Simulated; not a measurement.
# Hg4S2O8, PBE: a self-consistent calculation at fixed positions

Program: an electronic-structure code (development build), plane waves with its own PAW datasets. The cell is strained, with displaced atoms. It was generated, and needn't be a real material.

## Input

Lengths are in Å, energies in eV and positions fractional. Keys for the starting density, mixing and convergence are left out.

```yaml
crystal:
  lattice:
    - [6.483479, 0.100427, 0.104061]
    - [0.07086, 4.47661, 0.039171]
    - [-0.116877, 0.069946, 8.292104]
  atoms:
    - { symbol: Hg, position: [0.196307, 0.071886, 0.971865] }
    - { symbol: Hg, position: [0.81884, 0.079745, 0.51785] }
    - { symbol: Hg, position: [0.819913, 0.95192, 0.009631] }
    - { symbol: Hg, position: [0.218697, 0.948038, 0.478904] }
    - { symbol: S, position: [0.49873, 0.548553, 0.250983] }
    - { symbol: S, position: [0.513009, 0.391575, 0.740965] }
    - { symbol: O, position: [0.681632, 0.376555, 0.250557] }
    - { symbol: O, position: [0.306175, 0.388717, 0.259793] }
    - { symbol: O, position: [0.291993, 0.608509, 0.726824] }
    - { symbol: O, position: [0.710212, 0.595254, 0.749552] }
    - { symbol: O, position: [0.514748, 0.789778, 0.113845] }
    - { symbol: O, position: [0.475367, 0.786397, 0.398382] }
    - { symbol: O, position: [0.498256, 0.230967, 0.891203] }
    - { symbol: O, position: [0.501891, 0.220346, 0.615001] }
kpoints:
  mp_grid: { grid: [3, 4, 2], shift: [0.5, 0.5, 0.5] }
magnetization:
  spin_polarized: false
scf:
  occupations: { method: methfessel_paxton, width: 0.0267 }
  lower_state_search: "off"
hamiltonian:
  pseudopotentials: { kind: paw }
  xc: pbe
basis:
  ecutwfc: 420
```

## Result

- Free energy: -61586.8770 eV per cell, -4399.0626 eV per atom (its zero depends on the PAW datasets)
- Energy extrapolated to zero smearing: -61586.8770 eV per cell
- Valence electrons: 140
- k-points at the start of the run: 12
- Spin: not polarised

Electrons near each atom are the smooth valence density's integral over a sphere (radii in Å: Hg 1.40, S 1.32, O 0.95). The spheres may overlap, only waves up to 11 Å⁻¹ are summed, and the values aren't ionic charges.

| Atom | Electrons |
|---|---|
| Hg 1 | 18.48 |
| Hg 2 | 18.47 |
| Hg 3 | 18.47 |
| Hg 4 | 18.71 |
| S 5 | 9.69 |
| S 6 | 10.03 |
| O 7 | 6.02 |
| O 8 | 5.91 |
| O 9 | 5.63 |
| O 10 | 5.72 |
| O 11 | 5.82 |
| O 12 | 5.86 |
| O 13 | 6.01 |
| O 14 | 6.21 |

Long-wave Fourier components of the smooth valence density, as the integral over the cell of the density times exp(-iG·r), in electrons:

| h k l | d, Å | Re | Im |
|---|---|---|---|
| 0 0 1 | 8.292 | -1.78 | 2.02 |
| 1 0 0 | 6.482 | -14.6 | -2.18 |
| 1 0 1 | 5.111 | 2.03 | 4.80 |
| 1 0 -1 | 5.103 | 3.89 | 0.65 |
| 0 1 0 | 4.474 | 39.5 | -6.77 |
| 0 0 2 | 4.146 | 35.7 | 2.62 |
| 0 1 1 | 3.966 | 6.75 | 0.26 |
| 0 1 -1 | 3.910 | -4.31 | -0.58 |
| 1 1 0 | 3.738 | 26.8 | -1.93 |
| 1 -1 0 | 3.629 | 22.3 | -1.63 |
| 1 0 2 | 3.495 | 39.9 | -0.08 |
| 1 0 -2 | 3.490 | 14.0 | -2.10 |
| 1 1 1 | 3.427 | -27.7 | 2.90 |
| 1 1 -1 | 3.389 | -9.70 | 4.27 |

This state isn't known to be the ground state.
